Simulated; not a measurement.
# CuF6Fe2, a composed functional: a self-consistent calculation at fixed positions

Program: an electronic-structure code (development build), plane waves with its own PAW datasets. The cell is a known structure type with other elements put in, then strained and with its atoms displaced. It was generated, and needn't be a real material.

## Input

Lengths are in Å, energies in eV and positions fractional. Keys for the starting density, mixing and convergence are left out.

```yaml
crystal:
  lattice:
    - [-0.006558, 3.584699, 3.62813]
    - [3.595417, 0.00653, 3.615042]
    - [3.603227, 3.579421, -0.00128]
  atoms:
    - { symbol: Cu, position: [0.995957, 0.001354, 0.008095] }
    - { symbol: F, position: [0.779593, 0.213557, 0.214933] }
    - { symbol: F, position: [0.209932, 0.789089, 0.205961] }
    - { symbol: F, position: [0.199167, 0.794264, 0.79314] }
    - { symbol: F, position: [0.777399, 0.20716, 0.794237] }
    - { symbol: F, position: [0.222717, 0.208801, 0.768988] }
    - { symbol: F, position: [0.801743, 0.787862, 0.198318] }
    - { symbol: Fe, position: [0.240886, 0.261569, 0.251497] }
    - { symbol: Fe, position: [0.7368, 0.75346, 0.749539] }
kpoints:
  mp_grid: { grid: [4, 4, 4], shift: [0.0, 0.0, 0.0] }
magnetization:
  spin_polarized: false
scf:
  occupations: { method: gaussian, width: 0.2379 }
  lower_state_search: "off"
hamiltonian:
  pseudopotentials: { kind: paw }
  xc: { exchange: r2scan, correlation: pbe }
basis:
  ecutwfc: 500
```

## Result

- Free energy: -20435.5305 eV per cell, -2270.6145 eV per atom (its zero depends on the PAW datasets)
- Energy extrapolated to zero smearing: -20435.3584 eV per cell
- Valence electrons: 93
- k-points at the start of the run: 36
- Spin: not polarised

Electrons near each atom are the smooth valence density's integral over a sphere (radii in Å: Cu 1.40, F 0.96, Fe 1.40). The spheres may overlap, only waves up to 11 Å⁻¹ are summed, and the values aren't ionic charges.

| Atom | Electrons |
|---|---|
| Cu 1 | 29.18 |
| F 2 | 7.07 |
| F 3 | 7.15 |
| F 4 | 7.07 |
| F 5 | 7.01 |
| F 6 | 6.97 |
| F 7 | 7.16 |
| Fe 8 | 14.80 |
| Fe 9 | 14.80 |

Long-wave Fourier components of the smooth valence density, as its integral over the cell times exp(-iG·r), in electrons:

| h k l | d, Å | Re | Im |
|---|---|---|---|
| 1 0 0 | 4.168 | 24.3 | 0.46 |
| 0 0 1 | 4.160 | 24.8 | -0.59 |
| 1 1 1 | 4.158 | 26.3 | -0.18 |
| 0 1 0 | 4.148 | 24.5 | -0.11 |
| 1 1 0 | 3.622 | 3.79 | 1.49 |
| 0 1 1 | 3.603 | 3.75 | 2.36 |
| 1 0 1 | 3.579 | 3.80 | -1.65 |
| 1 0 -1 | 2.559 | 26.4 | 3.74 |
| 2 1 1 | 2.550 | 26.2 | 2.11 |
| 1 2 1 | 2.549 | 26.4 | -0.86 |
| 0 1 -1 | 2.542 | 26.4 | 0.36 |
| 1 1 2 | 2.539 | 26.2 | 0.23 |
| 1 -1 0 | 2.538 | 26.1 | 0.98 |
| 2 1 0 | 2.185 | 10.7 | 1.71 |

This state isn't known to be the ground state.
